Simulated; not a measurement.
# Ge4Ce2Ni2, PBE: a self-consistent calculation at fixed positions

Program: an electronic-structure code (development build), plane waves with its own PAW datasets. The cell is strained, with displaced atoms. It was generated, and needn't be a real material.

## Input

Lengths are in Å, energies in eV and positions fractional. Keys for the starting density, mixing and convergence are left out.

```yaml
crystal:
  lattice:
    - [4.068024, -0.01438, -0.023193]
    - [2.06243, -8.25569, -0.170396]
    - [0.022981, -0.079624, -4.050562]
  atoms:
    - { symbol: Ge, position: [0.491894, 0.082541, 0.715865], spin: 0.0 }
    - { symbol: Ge, position: [0.506692, 0.923258, 0.228507], spin: 0.0 }
    - { symbol: Ce, position: [0.101845, 0.776712, 0.728393], spin: 1.0 }
    - { symbol: Ce, position: [0.926542, 0.21373, 0.293391], spin: 1.0 }
    - { symbol: Ge, position: [0.752861, 0.49905, 0.754974], spin: 0.0 }
    - { symbol: Ge, position: [0.259362, 0.498096, 0.243729], spin: 0.0 }
    - { symbol: Ni, position: [0.251991, 0.371608, 0.767131], spin: 2.0 }
    - { symbol: Ni, position: [0.655669, 0.622301, 0.252065], spin: 2.0 }
kpoints:
  mp_grid: { grid: [5, 3, 5], shift: [0.5, 0.0, 0.5] }
magnetization:
  spin_polarized: true
scf:
  occupations: { method: fermi_dirac }
hamiltonian:
  pseudopotentials: { kind: paw }
  xc: pbe
basis:
  ecutwfc: 420
```

## Result

- Free energy: -42014.7023 eV per cell, -5251.8378 eV per atom (its zero depends on the PAW datasets)
- Energy extrapolated to zero smearing: -42014.5375 eV per cell
- Valence electrons: 116
- k-points at the start of the run: 38
- Spin: collinear
- Total spin moment of the cell: about 0.2 μB

Electrons near each atom are the smooth valence density's integral over a sphere (radii in Å: Ge 1.40, Ce 1.40, Ni 1.38). The spheres may overlap, only waves up to 11 Å⁻¹ are summed, and the values aren't ionic charges. The spin moments are the program's own, from other spheres that don't overlap.

| Atom | Electrons | Spin moment, μB |
|---|---|---|
| Ge 1 | 13.25 | 0.00 |
| Ge 2 | 13.20 | 0.00 |
| Ce 3 | 9.44 | 0.19 |
| Ce 4 | 9.44 | 0.03 |
| Ge 5 | 13.66 | 0.00 |
| Ge 6 | 13.54 | 0.00 |
| Ni 7 | 18.38 | 0.00 |
| Ni 8 | 18.29 | 0.00 |

Long-wave Fourier components of the smooth valence density, as its integral over the cell times exp(-iG·r), in electrons:

| h k l | d, Å | Re | Im |
|---|---|---|---|
| 0 1 0 | 8.244 | -23.5 | -1.01 |
| 0 2 0 | 4.122 | 21.6 | -0.84 |
| 0 0 1 | 4.048 | -1.45 | -0.06 |
| 1 1 0 | 3.955 | -23.9 | -4.63 |
| 1 0 0 | 3.943 | -19.9 | -3.71 |
| 0 1 1 | 3.691 | 16.4 | 1.15 |
| 0 1 -1 | 3.579 | -22.4 | 1.47 |
| 1 2 0 | 3.280 | 7.56 | 9.38 |
| 1 -1 0 | 3.259 | 3.86 | 6.80 |
| 0 2 1 | 2.946 | -12.2 | 2.83 |
| 1 1 1 | 2.858 | -19.0 | -6.75 |
| 0 2 -1 | 2.834 | 15.6 | 6.64 |
| 1 0 1 | 2.827 | 9.74 | 6.21 |
| 1 0 -1 | 2.822 | -11.0 | -9.50 |

This state isn't known to be the ground state. An open f shell has many self-consistent states, and a run often ends in a higher one.
